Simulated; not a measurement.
# O3PbTi, a composed functional: a self-consistent calculation at fixed positions

Program: an electronic-structure code (development build), plane waves with its own PAW datasets. The cell matches entry 1521255 of the Crystallography Open Database, at 1.000 times its volume per atom.

## Input

Lengths are in Å, energies in eV and positions fractional. Keys for the starting density, mixing and convergence are left out.

```yaml
crystal:
  lattice:
    - [3.9039, 0.0, 0.0]
    - [0.0, 3.9039, 0.0]
    - [0.0, 0.0, 4.1348]
  atoms:
    - { symbol: O, position: [0.5, 0.0, 0.613] }
    - { symbol: O, position: [0.0, 0.5, 0.613] }
    - { symbol: O, position: [0.5, 0.5, 0.1339] }
    - { symbol: Pb, position: [0.0, 0.0, 0.0] }
    - { symbol: Ti, position: [0.5, 0.5, 0.5281] }
kpoints:
  mp_grid: { grid: [3, 3, 3], shift: [0, 0, 0] }
magnetization:
  spin_polarized: false
scf:
  occupations: { method: fermi_dirac }
hamiltonian:
  pseudopotentials: { kind: paw }
  xc:
    exchange: pbe
    correlation: pbe
    exx: { coeff: 0.323, omega: 0.172 }
basis:
  ecutwfc: 420
```

## Result

The hybrid ran on the mesh above. Its free energy and density were then corrected to a 5×5×4 mesh, by adding the change that a PBE run showed between the two meshes.

- Free energy: -16115.5763 eV per cell, -3223.1153 eV per atom (its zero depends on the PAW datasets)
- Valence electrons: 44
- k-points at the start of the run: 6
- Spin: not polarised

Electrons near each atom are the smooth valence density's integral over a sphere (radii in Å: O 0.95, Pb 1.40, Ti 1.40). The spheres may overlap, only waves up to 11 Å⁻¹ are summed, and the values aren't ionic charges.

| Atom | Electrons |
|---|---|
| O 1 | 5.77 |
| O 2 | 5.77 |
| O 3 | 5.86 |
| Pb 4 | 11.79 |
| Ti 5 | 12.44 |

Long-wave Fourier components of the smooth valence density, as its integral over the cell times exp(-iG·r), in electrons:

| h k l | d, Å | Re | Im |
|---|---|---|---|
| 0 0 1 | 4.135 | -3.49 | 4.42 |
| 0 1 0 | 3.904 | -4.30 | 0.00 |
| 1 0 0 | 3.904 | -4.30 | 0.00 |
| 0 1 1 | 2.839 | 10.9 | 2.05 |
| 0 1 -1 | 2.839 | 10.9 | -2.05 |
| 1 0 1 | 2.839 | 10.9 | 2.05 |
| 1 0 -1 | 2.839 | 10.9 | -2.05 |
| 1 1 0 | 2.760 | 9.15 | 0.00 |
| 1 -1 0 | 2.760 | 9.15 | 0.00 |
| 1 1 1 | 2.296 | 7.81 | -6.54 |
| 1 1 -1 | 2.296 | 7.81 | 6.54 |
| 1 -1 1 | 2.296 | 7.81 | -6.54 |
| 1 -1 -1 | 2.296 | 7.81 | 6.54 |
| 0 0 2 | 2.067 | 9.72 | -11.2 |

This state isn't known to be the ground state.
